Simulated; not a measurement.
# Ir2BaIn9, PBE: a self-consistent calculation at fixed positions

Program: an electronic-structure code (development build), plane waves with its own PAW datasets. The cell is strained, with displaced atoms. It was generated, and needn't be a real material.

## Input

Lengths are in Å, energies in eV and positions fractional. Keys for the starting density, mixing and convergence are left out.

```yaml
crystal:
  lattice:
    - [4.492164, 7.619155, 0.074021]
    - [-4.461394, 7.60139, -0.003388]
    - [0.037325, 0.019663, 4.342369]
  atoms:
    - { symbol: Ir, position: [0.661019, 0.668788, 0.042883] }
    - { symbol: Ir, position: [0.345706, 0.33947, 0.022027] }
    - { symbol: Ba, position: [0.996341, 0.001299, 0.979772] }
    - { symbol: In, position: [0.415204, 0.792354, 0.536279] }
    - { symbol: In, position: [0.214144, 0.182696, 0.531489] }
    - { symbol: In, position: [0.784216, 0.417052, 0.487007] }
    - { symbol: In, position: [0.568374, 0.201635, 0.481101] }
    - { symbol: In, position: [0.814342, 0.806652, 0.447889] }
    - { symbol: In, position: [0.181981, 0.597724, 0.497578] }
    - { symbol: In, position: [0.001027, 0.500515, 0.01854] }
    - { symbol: In, position: [0.524639, 0.495827, 0.986069] }
    - { symbol: In, position: [0.498175, 0.002305, 0.010959] }
kpoints:
  mp_grid: { grid: [3, 3, 4], shift: [0.5, 0.0, 0.0] }
magnetization:
  spin_polarized: false
scf:
  occupations: { method: fermi_dirac }
  lower_state_search: "off"
hamiltonian:
  pseudopotentials: { kind: paw }
  xc: pbe
basis:
  ecutwfc: 420
```

## Result

- Free energy: -80202.6967 eV per cell, -6683.5581 eV per atom (its zero depends on the PAW datasets)
- Energy extrapolated to zero smearing: -80202.6488 eV per cell
- Valence electrons: 161
- k-points at the start of the run: 19
- Spin: not polarised

Electrons near each atom are the smooth valence density's integral over a sphere (radii in Å: Ir 1.40, Ba 1.40, In 1.40). The spheres may overlap, only waves up to 11 Å⁻¹ are summed, and the values aren't ionic charges.

| Atom | Electrons |
|---|---|
| Ir 1 | 16.17 |
| Ir 2 | 16.04 |
| Ba 3 | 7.35 |
| In 4 | 11.48 |
| In 5 | 11.44 |
| In 6 | 11.49 |
| In 7 | 11.53 |
| In 8 | 11.49 |
| In 9 | 11.47 |
| In 10 | 11.58 |
| In 11 | 11.80 |
| In 12 | 11.66 |

Long-wave Fourier components of the smooth valence density, as its integral over the cell times exp(-iG·r), in electrons:

| h k l | d, Å | Re | Im |
|---|---|---|---|
| 1 0 0 | 7.730 | -26.8 | 1.21 |
| 0 1 0 | 7.704 | -23.9 | 1.26 |
| 1 1 0 | 7.610 | -25.0 | 1.08 |
| 1 -1 0 | 4.476 | 13.0 | -6.86 |
| 2 1 0 | 4.421 | 13.0 | 5.55 |
| 1 2 0 | 4.407 | 9.95 | 1.11 |
| 0 0 1 | 4.342 | 2.66 | -6.62 |
| 2 0 0 | 3.865 | 3.57 | -1.43 |
| 0 2 0 | 3.852 | -0.22 | -1.48 |
| 1 0 1 | 3.817 | -4.83 | 2.64 |
| 2 2 0 | 3.805 | -12.8 | -5.50 |
| 0 1 -1 | 3.799 | -15.3 | -4.35 |
| 1 1 1 | 3.786 | -4.97 | 4.71 |
| 0 1 1 | 3.766 | -10.3 | 2.50 |

This state isn't known to be the ground state.
